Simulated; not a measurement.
# TiZn3, r2SCAN +U: a self-consistent calculation at fixed positions

Program: an electronic-structure code (development build), plane waves with its own PAW datasets. The cell matches entry 1527931 of the Crystallography Open Database, at 0.469 times its volume per atom.

## Input

Lengths are in Å, energies in eV and positions fractional. Keys for the starting density, mixing and convergence are left out.

```yaml
crystal:
  lattice:
    - [3.055311, 0.0, 0.0]
    - [0.0, 3.055311, 0.0]
    - [0.0, 0.0, 3.055311]
  atoms:
    - { symbol: Ti, position: [0.0, 0.0, 0.0] }
    - { symbol: Zn, position: [0.0, 0.5, 0.5] }
    - { symbol: Zn, position: [0.5, 0.0, 0.5] }
    - { symbol: Zn, position: [0.5, 0.5, 0.0] }
kpoints:
  mp_grid: { grid: [6, 6, 6], shift: [0.0, 0.0, 0.0] }
magnetization:
  spin_polarized: false
scf:
  occupations: { method: methfessel_paxton, width: 0.0653 }
  lower_state_search: "off"
hamiltonian:
  pseudopotentials: { kind: paw }
  xc: r2scan
  hubbard:
    projectors: all-electron-ortho-atomic
    sites: [{ species: Ti, l: d, u_eff: 3.89 }]
basis:
  ecutwfc: 500
```

## Result

- Free energy: -12458.0095 eV per cell, -3114.5024 eV per atom (its zero depends on the PAW datasets)
- Energy extrapolated to zero smearing: -12458.0088 eV per cell
- Valence electrons: 48
- k-points at the start of the run: 20
- Spin: not polarised

Electrons near each atom are the smooth valence density's integral over a sphere (radii in Å: Ti 1.40, Zn 1.40). The spheres may overlap, only waves up to 11 Å⁻¹ are summed, and the values aren't ionic charges.

| Atom | Electrons |
|---|---|
| Ti 1 | 14.29 |
| Zn 2 | 14.53 |
| Zn 3 | 14.53 |
| Zn 4 | 14.53 |

Eigenvalues of the Hubbard occupation matrices (for one spin):

- Ti 1 3d: 0.45 0.45 0.45 0.45 0.45

Long-wave Fourier components of the smooth valence density, as its integral over the cell times exp(-iG·r), in electrons:

| h k l | d, Å | Re | Im |
|---|---|---|---|
| 0 0 1 | 3.055 | -0.83 | 0.00 |
| 0 1 0 | 3.055 | -0.83 | 0.00 |
| 1 0 0 | 3.055 | -0.83 | 0.00 |
| 0 1 1 | 2.160 | -1.38 | 0.00 |
| 0 1 -1 | 2.160 | -1.38 | 0.00 |
| 1 0 1 | 2.160 | -1.38 | 0.00 |
| 1 0 -1 | 2.160 | -1.38 | 0.00 |
| 1 1 0 | 2.160 | -1.38 | 0.00 |
| 1 -1 0 | 2.160 | -1.38 | 0.00 |
| 1 1 1 | 1.764 | 20.9 | 0.00 |
| 1 1 -1 | 1.764 | 20.9 | 0.00 |
| 1 -1 1 | 1.764 | 20.9 | 0.00 |
| 1 -1 -1 | 1.764 | 20.9 | 0.00 |
| 0 0 2 | 1.528 | 17.6 | 0.00 |

This state isn't known to be the ground state.
